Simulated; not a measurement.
# Mg4Pb4Li8, a composed functional: a self-consistent calculation at fixed positions

Program: an electronic-structure code (development build), plane waves with its own PAW datasets. The cell is strained, with displaced atoms. It was generated, and needn't be a real material.

## Input

Lengths are in Å, energies in eV and positions fractional. Keys for the starting density, mixing and convergence are left out.

```yaml
crystal:
  lattice:
    - [-3.523031, 0.06294, 3.472399]
    - [3.499012, -6.413983, 3.322499]
    - [3.428267, 6.46912, 3.503516]
  atoms:
    - { symbol: Mg, position: [0.986904, 0.028043, 0.017034] }
    - { symbol: Mg, position: [0.032229, 0.51675, 0.542598] }
    - { symbol: Mg, position: [0.506135, 0.977589, 0.455349] }
    - { symbol: Mg, position: [0.447426, 0.502838, 0.001653] }
    - { symbol: Pb, position: [0.960029, 0.245871, 0.70369] }
    - { symbol: Pb, position: [0.982847, 0.771738, 0.23259] }
    - { symbol: Pb, position: [0.506732, 0.230135, 0.258836] }
    - { symbol: Pb, position: [0.534973, 0.750529, 0.75071] }
    - { symbol: Li, position: [0.991886, 0.149267, 0.419556] }
    - { symbol: Li, position: [0.015545, 0.647115, 0.881189] }
    - { symbol: Li, position: [0.520495, 0.11043, 0.836256] }
    - { symbol: Li, position: [0.439715, 0.657034, 0.409088] }
    - { symbol: Li, position: [0.036284, 0.342481, 0.126459] }
    - { symbol: Li, position: [0.991415, 0.891222, 0.635361] }
    - { symbol: Li, position: [0.464476, 0.396851, 0.60136] }
    - { symbol: Li, position: [0.50952, 0.90127, 0.092202] }
kpoints:
  mp_grid: { grid: [4, 3, 3], shift: [0.5, 0.0, 0.0] }
magnetization:
  spin_polarized: false
scf:
  occupations: { method: fermi_dirac }
  lower_state_search: "off"
hamiltonian:
  pseudopotentials: { kind: paw }
  xc: { exchange: { rpbe: 0.29, rpw86: 0.71 }, correlation: pbe }
basis:
  ecutwfc: 420
```

## Result

- Free energy: -57256.9888 eV per cell, -3578.5618 eV per atom (its zero depends on the PAW datasets)
- Energy extrapolated to zero smearing: -57256.9163 eV per cell
- Valence electrons: 120
- k-points at the start of the run: 18
- Spin: not polarised

Electrons near each atom are the smooth valence density's integral over a sphere (radii in Å: Mg 1.40, Pb 1.40, Li 1.40). The spheres may overlap, only waves up to 11 Å⁻¹ are summed, and the values aren't ionic charges.

| Atom | Electrons |
|---|---|
| Mg 1 | 8.90 |
| Mg 2 | 8.94 |
| Mg 3 | 8.92 |
| Mg 4 | 8.78 |
| Pb 5 | 12.22 |
| Pb 6 | 12.12 |
| Pb 7 | 12.16 |
| Pb 8 | 12.20 |
| Li 9 | 3.14 |
| Li 10 | 2.78 |
| Li 11 | 2.70 |
| Li 12 | 2.77 |
| Li 13 | 2.69 |
| Li 14 | 2.75 |
| Li 15 | 2.84 |
| Li 16 | 2.89 |

Long-wave Fourier components of the smooth valence density, as the integral over the cell of the density times exp(-iG·r), in electrons:

| h k l | d, Å | Re | Im |
|---|---|---|---|
| 0 0 1 | 7.806 | -3.33 | -0.01 |
| 0 1 0 | 7.716 | 4.69 | 0.68 |
| 0 1 -1 | 6.440 | 2.24 | 10.2 |
| 1 0 0 | 4.945 | 0.30 | 1.77 |
| 0 1 1 | 4.862 | -0.68 | -4.97 |
| 1 -1 0 | 4.217 | -0.32 | 9.56 |
| 1 0 1 | 4.185 | -3.51 | 2.25 |
| 1 0 -1 | 4.169 | 2.59 | -3.49 |
| 1 1 0 | 4.112 | 0.11 | 4.89 |
| 1 -1 1 | 3.973 | -5.91 | -2.51 |
| 0 1 -2 | 3.945 | 0.13 | -6.49 |
| 0 2 -1 | 3.910 | 0.76 | -2.44 |
| 0 0 2 | 3.903 | -4.69 | -8.30 |
| 1 1 -1 | 3.872 | -7.70 | 2.94 |

This state isn't known to be the ground state.
